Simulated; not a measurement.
# Ir, PBE: a self-consistent calculation at fixed positions

Program: an electronic-structure code (development build), plane waves with its own PAW datasets. The system is an isolated atom, molecule or cluster in a periodic box.

## Input

Lengths are in Å, energies in eV and positions fractional. Keys for the starting density, mixing and convergence are left out.

```yaml
crystal:
  lattice:
    - [6.229587, 0.0, 0.0]
    - [0.0, 9.172661, 0.0]
    - [0.0, 0.0, 8.712839]
  atoms:
    - { symbol: Ir, position: [0.423412, 0.019258, 0.206459] }
kpoints:
  mp_grid: { grid: [1, 1, 1], shift: [0.0, 0.0, 0.0] }
magnetization:
  spin_polarized: false
scf:
  occupations: { method: fermi_dirac }
  lower_state_search: "off"
hamiltonian:
  pseudopotentials: { kind: paw }
  xc: pbe
basis:
  ecutwfc: 420
```

## Result

- Free energy: -11927.1693 eV per cell, -11927.1693 eV per atom (its zero depends on the PAW datasets)
- Energy extrapolated to zero smearing: -11926.8369 eV per cell
- Valence electrons: 17
- k-points at the start of the run: 1
- Spin: not polarised

Electrons near each atom are the smooth valence density's integral over a sphere (radii in Å: Ir 1.40). The spheres may overlap, only waves up to 11 Å⁻¹ are summed, and the values aren't ionic charges.

| Atom | Electrons |
|---|---|
| Ir 1 | 15.26 |

Long-wave Fourier components of the smooth valence density, as its integral over the cell times exp(-iG·r), in electrons:

| h k l | d, Å | Re | Im |
|---|---|---|---|
| 0 1 0 | 9.173 | 15.8 | -1.92 |
| 0 0 1 | 8.713 | 4.27 | -15.2 |
| 0 1 1 | 6.317 | 2.25 | -14.6 |
| 0 1 -1 | 6.317 | 5.70 | 13.7 |
| 1 0 0 | 6.230 | -13.0 | -6.82 |
| 1 1 0 | 5.154 | -13.0 | -4.89 |
| 1 -1 0 | 5.154 | -11.4 | -7.85 |
| 1 0 1 | 5.067 | -9.44 | 10.0 |
| 1 0 -1 | 5.067 | 2.84 | -13.5 |
| 0 2 0 | 4.586 | 12.9 | -3.17 |
| 1 1 1 | 4.436 | -7.70 | 10.5 |
| 1 1 -1 | 4.436 | 1.12 | -13.0 |
| 1 -1 1 | 4.436 | -9.99 | 8.32 |
| 1 -1 -1 | 4.436 | 4.20 | -12.3 |

This state isn't known to be the ground state.
